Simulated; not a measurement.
# EuO2, r2SCAN: a self-consistent calculation at fixed positions

Program: an electronic-structure code (development build), plane waves with its own PAW datasets. The system is an isolated atom, molecule or cluster in a periodic box.

## Input

Lengths are in Å, energies in eV and positions fractional. Keys for the starting density, mixing and convergence are left out.

```yaml
crystal:
  lattice:
    - [15.503332, 0.0, 0.0]
    - [0.0, 15.503332, 0.0]
    - [0.0, 0.0, 15.503332]
  atoms:
    - { symbol: Eu, position: [0.5, 0.5, 0.5], spin: 7 }
    - { symbol: O, position: [0.5, 0.5, 0.641852355] }
    - { symbol: O, position: [0.5, 0.5, 0.358147645] }
kpoints:
  mp_grid: { grid: [1, 1, 1], shift: [0.0, 0.0, 0.0] }
magnetization:
  spin_polarized: true
scf:
  occupations: { method: fermi_dirac, width: 0.0253 }
hamiltonian:
  pseudopotentials: { kind: paw }
  xc: r2scan
total_charge: -1
basis:
  ecutwfc: 500
```

## Result

- Free energy: -9915.8887 eV per cell, -3305.2962 eV per atom (its zero depends on the PAW datasets)
- Energy extrapolated to zero smearing: -9915.8887 eV per cell
- Valence electrons: 30
- k-points at the start of the run: 1
- Spin: collinear
- Total spin moment of the cell: about 6.0 μB

Electrons near each atom are the smooth valence density's integral over a sphere (radii in Å: Eu 1.40, O 0.95). The spheres may overlap, only waves up to 11 Å⁻¹ are summed, and the values aren't ionic charges. The spin moments are the program's own, from other spheres that don't overlap.

| Atom | Electrons | Spin moment, μB |
|---|---|---|
| Eu 1 | 14.91 | 6.34 |
| O 2 | 5.47 | -0.39 |
| O 3 | 5.47 | -0.39 |

Long-wave Fourier components of the smooth valence density, as its integral over the cell times exp(-iG·r), in electrons:

| h k l | d, Å | Re | Im |
|---|---|---|---|
| 0 0 1 | 15.503 | -24.2 | 0.00 |
| 0 1 0 | 15.503 | -29.4 | 0.00 |
| 1 0 0 | 15.503 | -29.4 | 0.00 |
| 0 1 1 | 10.963 | 23.7 | 0.00 |
| 0 1 -1 | 10.963 | 23.7 | 0.00 |
| 1 0 1 | 10.963 | 23.7 | 0.00 |
| 1 0 -1 | 10.963 | 23.7 | 0.00 |
| 1 1 0 | 10.963 | 28.8 | 0.00 |
| 1 -1 0 | 10.963 | 28.8 | 0.00 |
| 1 1 1 | 8.951 | -23.3 | 0.00 |
| 1 1 -1 | 8.951 | -23.3 | 0.00 |
| 1 -1 1 | 8.951 | -23.3 | 0.00 |
| 1 -1 -1 | 8.951 | -23.3 | 0.00 |
| 0 0 2 | 7.752 | 11.7 | 0.00 |

This state isn't known to be the ground state.
